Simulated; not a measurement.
# Cl2Te2O6, PBEsol: a self-consistent calculation at fixed positions

Program: an electronic-structure code (development build), plane waves with its own PAW datasets. The cell is a known structure type with other elements put in, then strained and with its atoms displaced. It was generated, and needn't be a real material.

## Input

Lengths are in Å, energies in eV and positions fractional. Keys for the starting density, mixing and convergence are left out.

```yaml
crystal:
  lattice:
    - [3.410679, -0.004789, 0.005269]
    - [1.712883, -5.362411, 0.00459]
    - [-0.012261, 0.002889, -7.935034]
  atoms:
    - { symbol: Cl, position: [0.246177, 0.491585, 0.772151] }
    - { symbol: Cl, position: [0.768976, 0.486661, 0.25036] }
    - { symbol: Te, position: [0.999289, 0.003573, 0.010759] }
    - { symbol: Te, position: [0.009933, 0.966721, 0.492691] }
    - { symbol: O, position: [0.933624, 0.165295, 0.750758] }
    - { symbol: O, position: [0.094784, 0.860241, 0.279002] }
    - { symbol: O, position: [0.651776, 0.719652, 0.959851] }
    - { symbol: O, position: [0.371367, 0.247713, 0.440481] }
    - { symbol: O, position: [0.368199, 0.257589, 0.044322] }
    - { symbol: O, position: [0.673136, 0.731434, 0.56454] }
kpoints:
  mp_grid: { grid: [6, 4, 3], shift: [0.0, 0.0, 0.5] }
magnetization:
  spin_polarized: false
scf:
  occupations: { method: fermi_dirac, width: 0.0211 }
  lower_state_search: "off"
hamiltonian:
  pseudopotentials: { kind: paw }
  xc: pbesol
basis:
  ecutwfc: 420
```

## Result

- Free energy: -19273.0688 eV per cell, -1927.3069 eV per atom (its zero depends on the PAW datasets)
- Energy extrapolated to zero smearing: -19273.0604 eV per cell
- Valence electrons: 82
- k-points at the start of the run: 38
- Spin: not polarised

Electrons near each atom are the smooth valence density's integral over a sphere (radii in Å: Cl 1.28, Te 1.40, O 0.95). The spheres may overlap, only waves up to 11 Å⁻¹ are summed, and the values aren't ionic charges.

| Atom | Electrons |
|---|---|
| Cl 1 | 5.85 |
| Cl 2 | 5.90 |
| Te 3 | 13.82 |
| Te 4 | 14.35 |
| O 5 | 5.40 |
| O 6 | 5.72 |
| O 7 | 5.35 |
| O 8 | 5.36 |
| O 9 | 5.44 |
| O 10 | 5.45 |

Long-wave Fourier components of the smooth valence density, as its integral over the cell times exp(-iG·r), in electrons:

| h k l | d, Å | Re | Im |
|---|---|---|---|
| 0 0 1 | 7.935 | 0.25 | -1.62 |
| 0 1 0 | 5.360 | 18.7 | 0.98 |
| 0 1 -1 | 4.443 | -3.45 | -1.12 |
| 0 1 1 | 4.440 | -0.01 | -5.77 |
| 0 0 2 | 3.967 | 19.0 | 2.18 |
| 1 1 0 | 3.253 | 13.5 | 0.33 |
| 1 0 0 | 3.248 | 16.8 | -0.21 |
| 0 1 -2 | 3.190 | 19.4 | 2.91 |
| 0 1 2 | 3.188 | 20.1 | 2.45 |
| 1 1 -1 | 3.013 | -1.02 | 0.16 |
| 1 0 -1 | 3.008 | 0.74 | 0.80 |
| 1 1 1 | 3.006 | 0.53 | -3.76 |
| 1 0 1 | 3.003 | -3.20 | -0.22 |
| 0 2 0 | 2.680 | 3.24 | 2.11 |

This state isn't known to be the ground state.
